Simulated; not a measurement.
# BaTiB2F6, a composed functional: a self-consistent calculation at fixed positions

Program: an electronic-structure code (development build), plane waves with its own PAW datasets. The cell is a known structure type with other elements put in, then strained and with its atoms displaced. It was generated, and needn't be a real material.

## Input

Lengths are in Å, energies in eV and positions fractional. Keys for the starting density, mixing and convergence are left out.

```yaml
crystal:
  lattice:
    - [2.691092, 4.591161, 0.018601]
    - [-2.751024, 4.625763, -0.059779]
    - [-2.645782, 1.527589, 5.667922]
  atoms:
    - { symbol: Ba, position: [0.9996, 0.970254, 0.004407] }
    - { symbol: Ti, position: [0.489913, 0.012468, 0.489221] }
    - { symbol: B, position: [0.751222, 0.456381, 0.323249] }
    - { symbol: B, position: [0.255459, 0.50558, 0.701594] }
    - { symbol: F, position: [0.071945, 0.272605, 0.277277] }
    - { symbol: F, position: [0.625319, 0.800081, 0.27129] }
    - { symbol: F, position: [0.582518, 0.360395, 0.278763] }
    - { symbol: F, position: [0.929642, 0.707729, 0.701817] }
    - { symbol: F, position: [0.345253, 0.224887, 0.710561] }
    - { symbol: F, position: [0.431865, 0.665622, 0.731265] }
kpoints:
  mp_grid: { grid: [4, 4, 3], shift: [0.0, 0.0, 0.0] }
magnetization:
  spin_polarized: false
scf:
  occupations: { method: fermi_dirac }
  lower_state_search: "off"
hamiltonian:
  pseudopotentials: { kind: paw }
  xc: { exchange: r2scan, correlation: pbesol }
basis:
  ecutwfc: 500
```

## Result

- Free energy: -13662.8228 eV per cell, -1366.2823 eV per atom (its zero depends on the PAW datasets)
- Energy extrapolated to zero smearing: -13662.6412 eV per cell
- Valence electrons: 70
- k-points at the start of the run: 26
- Spin: not polarised

Electrons near each atom are the smooth valence density's integral over a sphere (radii in Å: Ba 1.40, Ti 1.40, B 1.15, F 0.96). The spheres may overlap, only waves up to 11 Å⁻¹ are summed, and the values aren't ionic charges.

| Atom | Electrons |
|---|---|
| Ba 1 | 7.34 |
| Ti 2 | 11.11 |
| B 3 | 4.47 |
| B 4 | 4.31 |
| F 5 | 6.80 |
| F 6 | 6.83 |
| F 7 | 6.95 |
| F 8 | 6.81 |
| F 9 | 6.93 |
| F 10 | 6.79 |

Long-wave Fourier components of the smooth valence density, as its integral over the cell times exp(-iG·r), in electrons:

| h k l | d, Å | Re | Im |
|---|---|---|---|
| 0 0 1 | 5.712 | -12.5 | -0.92 |
| 1 0 0 | 4.519 | -11.1 | -0.95 |
| 0 1 1 | 4.508 | -11.3 | 0.25 |
| 1 1 0 | 4.460 | -10.5 | -0.69 |
| 0 1 0 | 4.181 | 3.97 | -0.03 |
| 1 0 -1 | 4.058 | 1.84 | -0.60 |
| 1 1 1 | 4.044 | 3.65 | -0.20 |
| 1 0 1 | 3.186 | 22.3 | 0.93 |
| 1 1 -1 | 3.151 | 23.1 | 0.96 |
| 0 1 2 | 3.123 | 21.7 | 0.35 |
| 0 0 2 | 2.856 | -20.0 | -0.62 |
| 0 1 -1 | 2.812 | 6.64 | 2.83 |
| 1 1 2 | 2.739 | 6.61 | 4.43 |
| 1 0 -2 | 2.734 | 6.22 | 2.28 |

This state isn't known to be the ground state.
